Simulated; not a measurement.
# LiBiF6, PBE: a self-consistent calculation at fixed positions

Program: an electronic-structure code (development build), plane waves with its own PAW datasets. The cell is strained, with displaced atoms. It was generated, and needn't be a real material.

## Input

Lengths are in Å, energies in eV and positions fractional. Keys for the starting density, mixing and convergence are left out.

```yaml
crystal:
  lattice:
    - [5.138653, 0.041444, -0.008531]
    - [-2.533435, 4.5006, 0.00667]
    - [-0.031606, -3.011712, 4.501439]
  atoms:
    - { symbol: Li, position: [0.483195, 0.991849, 0.474521] }
    - { symbol: Bi, position: [0.972393, 0.991133, 0.002928] }
    - { symbol: F, position: [0.413827, 0.230042, 0.246782] }
    - { symbol: F, position: [0.015882, 0.407269, 0.233136] }
    - { symbol: F, position: [0.816201, 0.840524, 0.243689] }
    - { symbol: F, position: [0.606802, 0.78792, 0.761617] }
    - { symbol: F, position: [0.977109, 0.555919, 0.756297] }
    - { symbol: F, position: [0.195221, 0.160748, 0.770228] }
kpoints:
  mp_grid: { grid: [4, 5, 4], shift: [0.0, 0.0, 0.0] }
magnetization:
  spin_polarized: false
scf:
  occupations: { method: fermi_dirac, width: 0.0278 }
  lower_state_search: "off"
hamiltonian:
  pseudopotentials: { kind: paw }
  xc: pbe
basis:
  ecutwfc: 420
```

## Result

- Free energy: -17448.5804 eV per cell, -2181.0726 eV per atom (its zero depends on the PAW datasets)
- Energy extrapolated to zero smearing: -17448.5804 eV per cell
- Valence electrons: 60
- k-points at the start of the run: 42
- Spin: not polarised

Electrons near each atom are the smooth valence density's integral over a sphere (radii in Å: Li 1.40, Bi 1.40, F 0.96). The spheres may overlap, only waves up to 11 Å⁻¹ are summed, and the values aren't ionic charges.

| Atom | Electrons |
|---|---|
| Li 1 | 2.35 |
| Bi 2 | 14.61 |
| F 3 | 6.72 |
| F 4 | 6.86 |
| F 5 | 6.81 |
| F 6 | 6.89 |
| F 7 | 6.71 |
| F 8 | 6.75 |

Long-wave Fourier components of the smooth valence density, as the integral over the cell of the density times exp(-iG·r), in electrons:

| h k l | d, Å | Re | Im |
|---|---|---|---|
| 0 0 1 | 4.503 | 11.0 | -0.54 |
| 0 1 -1 | 4.286 | 15.4 | 0.63 |
| 1 0 0 | 4.265 | 14.8 | 2.24 |
| 1 -1 0 | 4.220 | 15.1 | 1.50 |
| 0 1 0 | 3.759 | 9.20 | -0.84 |
| 1 0 -1 | 3.748 | 9.03 | 1.23 |
| 1 -1 1 | 3.703 | 9.49 | 1.07 |
| 0 1 -2 | 2.704 | 10.6 | 0.08 |
| 1 0 1 | 2.698 | 11.6 | 1.29 |
| 1 -1 -1 | 2.692 | 10.8 | 1.73 |
| 1 1 -1 | 2.618 | -5.19 | 2.57 |
| 1 -2 1 | 2.582 | -3.82 | 2.56 |
| 2 -1 0 | 2.569 | -6.20 | 3.19 |
| 0 1 1 | 2.320 | -1.40 | -0.45 |

This state isn't known to be the ground state.
